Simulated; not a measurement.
# S4Nb2Sn2, r2SCAN: a self-consistent calculation at fixed positions

Program: an electronic-structure code (development build), plane waves with its own PAW datasets. The cell matches entry 1524323 of the Crystallography Open Database, at 1.001 times its volume per atom.

## Input

Lengths are in Å, energies in eV and positions fractional. Keys for the starting density, mixing and convergence are left out.

```yaml
crystal:
  lattice:
    - [3.325173, 0.0, 0.0]
    - [-1.662586, 2.879685, 0.0]
    - [0.0, 0.0, 17.376127]
  atoms:
    - { symbol: S, position: [0.0, 0.0, 0.16] }
    - { symbol: S, position: [0.0, 0.0, 0.66] }
    - { symbol: S, position: [0.0, 0.0, 0.34] }
    - { symbol: S, position: [0.0, 0.0, 0.84] }
    - { symbol: Nb, position: [0.3333, 0.6667, 0.25] }
    - { symbol: Nb, position: [0.6666, 0.3333, 0.75] }
    - { symbol: Sn, position: [0.0, 0.0, 0.0] }
    - { symbol: Sn, position: [0.0, 0.0, 0.5] }
kpoints:
  mp_grid: { grid: [6, 6, 1], shift: [0.0, 0.0, 0.0] }
magnetization:
  spin_polarized: false
scf:
  occupations: { method: fermi_dirac }
  lower_state_search: "off"
hamiltonian:
  pseudopotentials: { kind: paw }
  xc: r2scan
basis:
  ecutwfc: 500
```

## Result

- Free energy: -24835.8098 eV per cell, -3104.4762 eV per atom (its zero depends on the PAW datasets)
- Energy extrapolated to zero smearing: -24835.7690 eV per cell
- Valence electrons: 78
- k-points at the start of the run: 13
- Spin: not polarised

Electrons near each atom are the smooth valence density's integral over a sphere (radii in Å: S 1.32, Nb 1.40, Sn 1.40). The spheres may overlap, only waves up to 11 Å⁻¹ are summed, and the values aren't ionic charges.

| Atom | Electrons |
|---|---|
| S 1 | 5.53 |
| S 2 | 5.53 |
| S 3 | 5.53 |
| S 4 | 5.53 |
| Nb 5 | 11.49 |
| Nb 6 | 11.49 |
| Sn 7 | 12.07 |
| Sn 8 | 12.07 |

Long-wave Fourier components of the smooth valence density, as its integral over the cell times exp(-iG·r), in electrons:

| h k l | d, Å | Re | Im |
|---|---|---|---|
| 0 0 2 | 8.688 | -7.24 | 0.00 |
| 0 0 4 | 4.344 | 28.9 | 0.00 |
| 0 0 6 | 2.896 | 12.7 | 0.00 |
| 0 1 0 | 2.880 | 18.9 | 0.00 |
| 1 0 0 | 2.880 | 18.9 | 0.00 |
| 1 -1 0 | 2.880 | 18.9 | 0.00 |
| 0 1 1 | 2.841 | 11.0 | 0.00 |
| 0 1 -1 | 2.841 | -11.0 | 0.00 |
| 1 0 1 | 2.841 | -11.0 | 0.00 |
| 1 0 -1 | 2.841 | 11.0 | 0.00 |
| 1 -1 1 | 2.841 | 11.0 | 0.00 |
| 1 -1 -1 | 2.841 | -11.0 | 0.00 |
| 0 1 2 | 2.733 | 17.1 | 0.00 |
| 0 1 -2 | 2.733 | 17.1 | 0.00 |

This state isn't known to be the ground state.
